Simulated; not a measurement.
# AsF3, r2SCAN: a self-consistent calculation at fixed positions

Program: an electronic-structure code (development build), plane waves with its own PAW datasets. The system is an isolated atom, molecule or cluster in a periodic box.

## Input

Lengths are in Å, energies in eV and positions fractional. Keys for the starting density, mixing and convergence are left out.

```yaml
crystal:
  lattice:
    - [12.257466, 0.0, 0.0]
    - [0.0, 12.243813, 0.0]
    - [0.0, 0.0, 11.258239]
  atoms:
    - { symbol: As, position: [0.50037129, 0.505125985, 0.526599827] }
    - { symbol: F, position: [0.404676805, 0.573334221, 0.441592949] }
    - { symbol: F, position: [0.595323195, 0.594871932, 0.559406031] }
    - { symbol: F, position: [0.548198028, 0.405128068, 0.440593969] }
kpoints:
  mp_grid: { grid: [1, 1, 1], shift: [0.0, 0.0, 0.0] }
magnetization:
  spin_polarized: false
scf:
  occupations: { method: fermi_dirac }
  lower_state_search: "off"
hamiltonian:
  pseudopotentials: { kind: paw }
  xc: r2scan
basis:
  ecutwfc: 500
```

## Result

- Free energy: -7292.9942 eV per cell, -1823.2485 eV per atom (its zero depends on the PAW datasets)
- Energy extrapolated to zero smearing: -7292.9942 eV per cell
- Valence electrons: 36
- k-points at the start of the run: 1
- Spin: not polarised

Electrons near each atom are the smooth valence density's integral over a sphere (radii in Å: As 1.40, F 0.96). The spheres may overlap, only waves up to 11 Å⁻¹ are summed, and the values aren't ionic charges.

| Atom | Electrons |
|---|---|
| As 1 | 16.14 |
| F 2 | 6.76 |
| F 3 | 6.83 |
| F 4 | 6.81 |

Long-wave Fourier components of the smooth valence density, as its integral over the cell times exp(-iG·r), in electrons:

| h k l | d, Å | Re | Im |
|---|---|---|---|
| 1 0 0 | 12.258 | -32.4 | 2.06 |
| 0 1 0 | 12.244 | -32.0 | 3.56 |
| 0 0 1 | 11.258 | -33.4 | -0.14 |
| 1 1 0 | 8.662 | 29.7 | -3.85 |
| 1 -1 0 | 8.662 | 28.3 | 1.04 |
| 1 0 1 | 8.292 | 28.1 | -1.84 |
| 1 0 -1 | 8.292 | 32.2 | -1.92 |
| 0 1 1 | 8.287 | 28.0 | -3.39 |
| 0 1 -1 | 8.287 | 31.6 | -3.17 |
| 1 1 1 | 6.865 | -24.3 | 1.92 |
| 1 1 -1 | 6.865 | -31.1 | 5.16 |
| 1 -1 1 | 6.865 | -26.2 | 1.06 |
| 1 -1 -1 | 6.865 | -26.5 | -3.02 |
| 2 0 0 | 6.129 | 23.3 | -3.74 |

This state isn't known to be the ground state.
